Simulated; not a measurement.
# O8KCu4, PBE +U: a self-consistent calculation at fixed positions

Program: an electronic-structure code (development build), plane waves with its own PAW datasets. The cell is a known structure type with other elements put in, at an estimated volume. It was generated, and needn't be a real material.

## Input

Lengths are in Å, energies in eV and positions fractional. Keys for the starting density, mixing and convergence are left out.

```yaml
crystal:
  lattice:
    - [0.0, 0.0, 3.07218774]
    - [4.85586425, -4.85586425, 1.53609387]
    - [4.85586425, 4.85586425, -1.53609387]
  atoms:
    - { symbol: O, position: [0.1578, 0.388, 0.7036] }
    - { symbol: O, position: [0.5458, 0.2964, 0.388] }
    - { symbol: O, position: [0.8422, 0.612, 0.2964] }
    - { symbol: O, position: [0.4542, 0.7036, 0.612] }
    - { symbol: K, position: [0.5, 0.0, 0.0] }
    - { symbol: Cu, position: [0.1677, 0.1825, 0.5179], spin: 1.0 }
    - { symbol: Cu, position: [0.3502, 0.4821, 0.1825], spin: -1.0 }
    - { symbol: Cu, position: [0.8323, 0.8175, 0.4821], spin: 1.0 }
    - { symbol: Cu, position: [0.6498, 0.5179, 0.8175], spin: -1.0 }
    - { symbol: O, position: [0.1985, 0.9493, 0.3463] }
    - { symbol: O, position: [0.1478, 0.6537, 0.9493] }
    - { symbol: O, position: [0.8015, 0.0507, 0.6537] }
    - { symbol: O, position: [0.8522, 0.3463, 0.0507] }
kpoints:
  mp_grid: { grid: [6, 3, 3], shift: [0.5, 0.0, 0.0] }
magnetization:
  spin_polarized: true
scf:
  occupations: { method: gaussian, width: 0.0156 }
hamiltonian:
  pseudopotentials: { kind: paw }
  xc: pbe
  hubbard:
    projectors: all-electron-ortho-atomic
    sites: [{ species: Cu, l: d, u_eff: 1.75 }]
basis:
  ecutwfc: 420
```

## Result

- Free energy: -32560.9442 eV per cell, -2504.6880 eV per atom (its zero depends on the PAW datasets)
- Energy extrapolated to zero smearing: -32560.9438 eV per cell
- Valence electrons: 133
- k-points at the start of the run: 27
- Spin: collinear
- Total spin moment of the cell: about -0.2 μB

Electrons near each atom are the smooth valence density's integral over a sphere (radii in Å: O 0.95, K 1.40, Cu 1.40). The spheres may overlap, only waves up to 11 Å⁻¹ are summed, and the values aren't ionic charges. The spin moments are the program's own, from other spheres that don't overlap.

| Atom | Electrons | Spin moment, μB |
|---|---|---|
| O 1 | 5.53 | 0.00 |
| O 2 | 5.53 | -0.01 |
| O 3 | 5.53 | 0.00 |
| O 4 | 5.53 | -0.01 |
| K 5 | 7.83 | 0.00 |
| Cu 6 | 19.36 | -0.02 |
| Cu 7 | 19.36 | -0.01 |
| Cu 8 | 19.36 | -0.02 |
| Cu 9 | 19.36 | -0.01 |
| O 10 | 5.51 | -0.03 |
| O 11 | 5.52 | -0.02 |
| O 12 | 5.51 | -0.03 |
| O 13 | 5.52 | -0.02 |

Long-wave Fourier components of the smooth valence density, as its integral over the cell times exp(-iG·r), in electrons:

| h k l | d, Å | Re | Im |
|---|---|---|---|
| 0 0 1 | 6.867 | -20.5 | 0.00 |
| 0 1 0 | 6.867 | -20.5 | 0.00 |
| 0 1 1 | 4.856 | -27.3 | 0.00 |
| 0 1 -1 | 4.856 | -27.4 | 0.00 |
| 0 0 2 | 3.434 | 13.0 | 0.00 |
| 0 2 0 | 3.434 | 13.0 | 0.00 |
| 0 1 2 | 3.071 | 23.8 | 0.00 |
| 0 1 -2 | 3.071 | 43.9 | 0.00 |
| 0 2 1 | 3.071 | 43.8 | 0.00 |
| 0 2 -1 | 3.071 | 23.8 | 0.00 |
| 1 0 0 | 2.929 | -3.23 | 0.00 |
| 1 0 -1 | 2.929 | -3.24 | 0.00 |
| 1 1 0 | 2.929 | -3.23 | 0.00 |
| 1 1 -1 | 2.929 | -3.23 | 0.00 |

This state isn't known to be the ground state.
